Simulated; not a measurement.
# Cu4CdHo, PBE: a self-consistent calculation at fixed positions

Program: an electronic-structure code (development build), plane waves with its own PAW datasets. The cell is disordered. It was generated, and needn't be a real material.

## Input

Lengths are in Å, energies in eV and positions fractional. Keys for the starting density, mixing and convergence are left out.

```yaml
crystal:
  lattice:
    - [4.300996, 0.27804, 0.256009]
    - [-0.48296, 5.19642, 0.122092]
    - [0.393955, 0.739783, 4.699976]
  atoms:
    - { symbol: Cu, position: [0.364864, 0.028248, 0.692628] }
    - { symbol: Cu, position: [0.029522, 0.600054, 0.848204] }
    - { symbol: Cu, position: [0.841476, 0.168325, 0.824178] }
    - { symbol: Cu, position: [0.549861, 0.523511, 0.603763] }
    - { symbol: Cd, position: [0.387755, 0.367402, 0.170782] }
    - { symbol: Ho, position: [0.037825, 0.871385, 0.293995] }
kpoints:
  mp_grid: { grid: [4, 4, 4], shift: [0.0, 0.0, 0.0] }
magnetization:
  spin_polarized: false
scf:
  occupations: { method: fermi_dirac }
  lower_state_search: "off"
hamiltonian:
  pseudopotentials: { kind: paw }
  xc: pbe
basis:
  ecutwfc: 420
```

## Result

- Free energy: -46071.1684 eV per cell, -7678.5281 eV per atom (its zero depends on the PAW datasets)
- Energy extrapolated to zero smearing: -46070.7907 eV per cell
- Valence electrons: 117
- k-points at the start of the run: 36
- Spin: not polarised

Electrons near each atom are the smooth valence density's integral over a sphere (radii in Å: Cu 1.40, Cd 1.40, Ho 1.40). The spheres may overlap, only waves up to 11 Å⁻¹ are summed, and the values aren't ionic charges.

| Atom | Electrons |
|---|---|
| Cu 1 | 18.60 |
| Cu 2 | 18.67 |
| Cu 3 | 18.61 |
| Cu 4 | 18.61 |
| Cd 5 | 18.95 |
| Ho 6 | 19.01 |

Long-wave Fourier components of the smooth valence density, as its integral over the cell times exp(-iG·r), in electrons:

| h k l | d, Å | Re | Im |
|---|---|---|---|
| 0 1 0 | 5.137 | -4.96 | -5.36 |
| 0 0 1 | 4.646 | 1.30 | 23.8 |
| 1 0 0 | 4.262 | 2.25 | -10.9 |
| 0 1 1 | 3.793 | 1.98 | -9.81 |
| 1 0 1 | 3.421 | 5.60 | -1.67 |
| 1 -1 0 | 3.370 | 7.92 | -23.1 |
| 1 1 0 | 3.197 | 18.7 | 15.6 |
| 0 1 -1 | 3.179 | -10.5 | -9.72 |
| 1 1 1 | 2.968 | 14.8 | 9.22 |
| 1 0 -1 | 2.920 | 29.3 | 3.23 |
| 1 -1 1 | 2.740 | -19.9 | -21.1 |
| 1 -1 -1 | 2.716 | -8.71 | 41.7 |
| 0 2 0 | 2.569 | 20.9 | -8.82 |
| 0 2 1 | 2.437 | 32.4 | 12.3 |

This state isn't known to be the ground state.
